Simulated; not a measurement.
# CaSb2O6, ωPBEh: a self-consistent calculation at fixed positions

Program: an electronic-structure code (development build), plane waves with its own PAW datasets. The cell is strained, with displaced atoms. It was generated, and needn't be a real material.

## Input

Lengths are in Å, energies in eV and positions fractional. Keys for the starting density, mixing and convergence are left out.

```yaml
crystal:
  lattice:
    - [5.059146, -0.032777, 0.035732]
    - [-2.557959, 4.442805, 0.030208]
    - [0.034242, 0.053197, 4.881304]
  atoms:
    - { symbol: Ca, position: [0.025103, 0.06873, 0.991746] }
    - { symbol: Sb, position: [0.272989, 0.622446, 0.467743] }
    - { symbol: Sb, position: [0.637644, 0.324524, 0.513394] }
    - { symbol: O, position: [0.33075, 0.979035, 0.284579] }
    - { symbol: O, position: [0.962544, 0.362281, 0.313828] }
    - { symbol: O, position: [0.653853, 0.638275, 0.26233] }
    - { symbol: O, position: [0.030955, 0.616834, 0.701227] }
    - { symbol: O, position: [0.591161, 0.006539, 0.733604] }
    - { symbol: O, position: [0.38466, 0.342317, 0.739201] }
kpoints:
  mp_grid: { grid: [3, 3, 2], shift: [0, 0, 0] }
magnetization:
  spin_polarized: false
scf:
  occupations: { method: fermi_dirac }
hamiltonian:
  pseudopotentials: { kind: paw }
  xc: wpbeh
basis:
  ecutwfc: 420
```

## Result

The hybrid ran on the mesh above. Its free energy and density were then corrected to a 4×4×4 mesh, by adding the change that a PBE run showed between the two meshes.

- Free energy: -18189.3825 eV per cell, -2021.0425 eV per atom (its zero depends on the PAW datasets)
- Valence electrons: 76
- k-points at the start of the run: 10
- Spin: not polarised

Electrons near each atom are the smooth valence density's integral over a sphere (radii in Å: Ca 1.40, Sb 1.40, O 0.95). The spheres may overlap, only waves up to 11 Å⁻¹ are summed, and the values aren't ionic charges.

| Atom | Electrons |
|---|---|
| Ca 1 | 8.66 |
| Sb 2 | 15.32 |
| Sb 3 | 15.05 |
| O 4 | 5.86 |
| O 5 | 6.20 |
| O 6 | 5.73 |
| O 7 | 6.09 |
| O 8 | 5.83 |
| O 9 | 6.00 |

Long-wave Fourier components of the smooth valence density, as its integral over the cell times exp(-iG·r), in electrons:

| h k l | d, Å | Re | Im |
|---|---|---|---|
| 0 0 1 | 4.880 | -21.6 | -0.55 |
| 0 1 0 | 4.425 | -9.39 | -5.55 |
| 1 -1 0 | 4.417 | -10.1 | -2.42 |
| 1 0 0 | 4.367 | -5.37 | -4.32 |
| 0 1 1 | 3.314 | 21.7 | 1.02 |
| 1 0 1 | 3.292 | 11.3 | -0.98 |
| 1 -1 1 | 3.277 | 19.5 | 2.35 |
| 1 -1 -1 | 3.272 | 16.1 | 3.87 |
| 0 1 -1 | 3.243 | 13.1 | -1.58 |
| 1 0 -1 | 3.217 | 11.2 | 3.72 |
| 1 -2 0 | 2.563 | 9.84 | 2.27 |
| 1 1 0 | 2.534 | 6.75 | 2.05 |
| 2 -1 0 | 2.529 | 5.61 | 8.35 |
| 0 0 2 | 2.440 | -2.10 | 3.61 |

This state isn't known to be the ground state.
